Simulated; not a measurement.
# SrSe, a composed functional: a self-consistent calculation at fixed positions

Program: an electronic-structure code (development build), plane waves with its own PAW datasets. The cell is a known structure type with other elements put in, at an estimated volume. It was generated, and needn't be a real material.

## Input

Lengths are in Å, energies in eV and positions fractional. Keys for the starting density, mixing and convergence are left out.

```yaml
crystal:
  lattice:
    - [0.0, 3.038906, 3.038906]
    - [3.038906, 0.0, 3.038906]
    - [3.038906, 3.038906, 0.0]
  atoms:
    - { symbol: Sr, position: [0.0, 0.0, 0.0] }
    - { symbol: Se, position: [0.5, 0.5, 0.5] }
kpoints:
  mp_grid: { grid: [5, 5, 5], shift: [0.0, 0.0, 0.0] }
magnetization:
  spin_polarized: false
scf:
  occupations: { method: fermi_dirac }
  lower_state_search: "off"
hamiltonian:
  pseudopotentials: { kind: paw }
  xc: { exchange: r2scan, correlation: pbe }
basis:
  ecutwfc: 500
```

## Result

- Free energy: -9037.2169 eV per cell, -4518.6084 eV per atom (its zero depends on the PAW datasets)
- Energy extrapolated to zero smearing: -9037.2169 eV per cell
- Valence electrons: 26
- k-points at the start of the run: 10
- Spin: not polarised

Electrons near each atom are the smooth valence density's integral over a sphere (radii in Å: Sr 1.40, Se 1.40). The spheres may overlap, only waves up to 11 Å⁻¹ are summed, and the values aren't ionic charges.

| Atom | Electrons |
|---|---|
| Sr 1 | 8.05 |
| Se 2 | 15.21 |

Long-wave Fourier components of the smooth valence density, as its integral over the cell times exp(-iG·r), in electrons:

| h k l | d, Å | Re | Im |
|---|---|---|---|
| 0 0 1 | 3.509 | -6.61 | 0.00 |
| 0 1 0 | 3.509 | -6.61 | 0.00 |
| 1 0 0 | 3.509 | -6.61 | 0.00 |
| 1 1 1 | 3.509 | -6.61 | 0.00 |
| 0 1 1 | 3.039 | 15.8 | 0.00 |
| 1 0 1 | 3.039 | 15.8 | 0.00 |
| 1 1 0 | 3.039 | 15.8 | 0.00 |
| 0 1 -1 | 2.149 | 11.0 | 0.00 |
| 1 0 -1 | 2.149 | 11.0 | 0.00 |
| 1 1 2 | 2.149 | 11.0 | 0.00 |
| 1 2 1 | 2.149 | 11.0 | 0.00 |
| 1 -1 0 | 2.149 | 11.0 | 0.00 |
| 2 1 1 | 2.149 | 11.0 | 0.00 |
| 0 1 2 | 1.833 | -5.17 | 0.00 |

This state isn't known to be the ground state.
